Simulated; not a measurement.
# HfBr2, r2SCAN: a self-consistent calculation at fixed positions

Program: an electronic-structure code (development build), plane waves with its own PAW datasets. The cell is a known structure type with other elements put in, at an estimated volume. It was generated, and needn't be a real material.

## Input

Lengths are in Å, energies in eV and positions fractional. Keys for the starting density, mixing and convergence are left out.

```yaml
crystal:
  lattice:
    - [0.0, 3.59632, 0.0]
    - [3.76243, -1.79816, 0.0]
    - [0.200716, 1.79816, -6.294089]
  atoms:
    - { symbol: Hf, position: [0.0, 0.0, 0.0] }
    - { symbol: Br, position: [0.5048, 0.7802, 0.7706] }
    - { symbol: Br, position: [0.4952, 0.2198, 0.2294] }
kpoints:
  mp_grid: { grid: [6, 5, 3], shift: [0.5, 0.5, 0.5] }
magnetization:
  spin_polarized: false
scf:
  occupations: { method: fermi_dirac }
  lower_state_search: "off"
hamiltonian:
  pseudopotentials: { kind: paw }
  xc: r2scan
basis:
  ecutwfc: 500
```

## Result

- Free energy: -21320.0146 eV per cell, -7106.6715 eV per atom (its zero depends on the PAW datasets)
- Energy extrapolated to zero smearing: -21319.9933 eV per cell
- Valence electrons: 40
- k-points at the start of the run: 45
- Spin: not polarised

Electrons near each atom are the smooth valence density's integral over a sphere (radii in Å: Hf 1.40, Br 1.40). The spheres may overlap, only waves up to 11 Å⁻¹ are summed, and the values aren't ionic charges.

| Atom | Electrons |
|---|---|
| Hf 1 | 24.27 |
| Br 2 | 6.35 |
| Br 3 | 6.35 |

Long-wave Fourier components of the smooth valence density, as its integral over the cell times exp(-iG·r), in electrons:

| h k l | d, Å | Re | Im |
|---|---|---|---|
| 0 0 1 | 6.294 | 24.7 | 0.00 |
| 0 1 0 | 3.760 | 21.3 | 0.00 |
| 0 1 1 | 3.275 | 12.2 | 0.00 |
| 0 1 -1 | 3.184 | 24.5 | 0.00 |
| 1 0 1 | 3.152 | 17.0 | 0.00 |
| 1 -1 0 | 3.152 | 17.0 | 0.00 |
| 0 0 2 | 3.147 | 11.9 | 0.00 |
| 1 0 0 | 3.131 | 11.7 | 0.00 |
| 1 -1 1 | 3.131 | 11.8 | 0.00 |
| 1 0 2 | 2.584 | 19.5 | 0.00 |
| 1 -1 -1 | 2.584 | 19.4 | 0.00 |
| 1 0 -1 | 2.550 | 15.0 | 0.00 |
| 1 -1 2 | 2.550 | 15.1 | 0.00 |
| 0 1 2 | 2.452 | 13.2 | 0.00 |

This state isn't known to be the ground state.
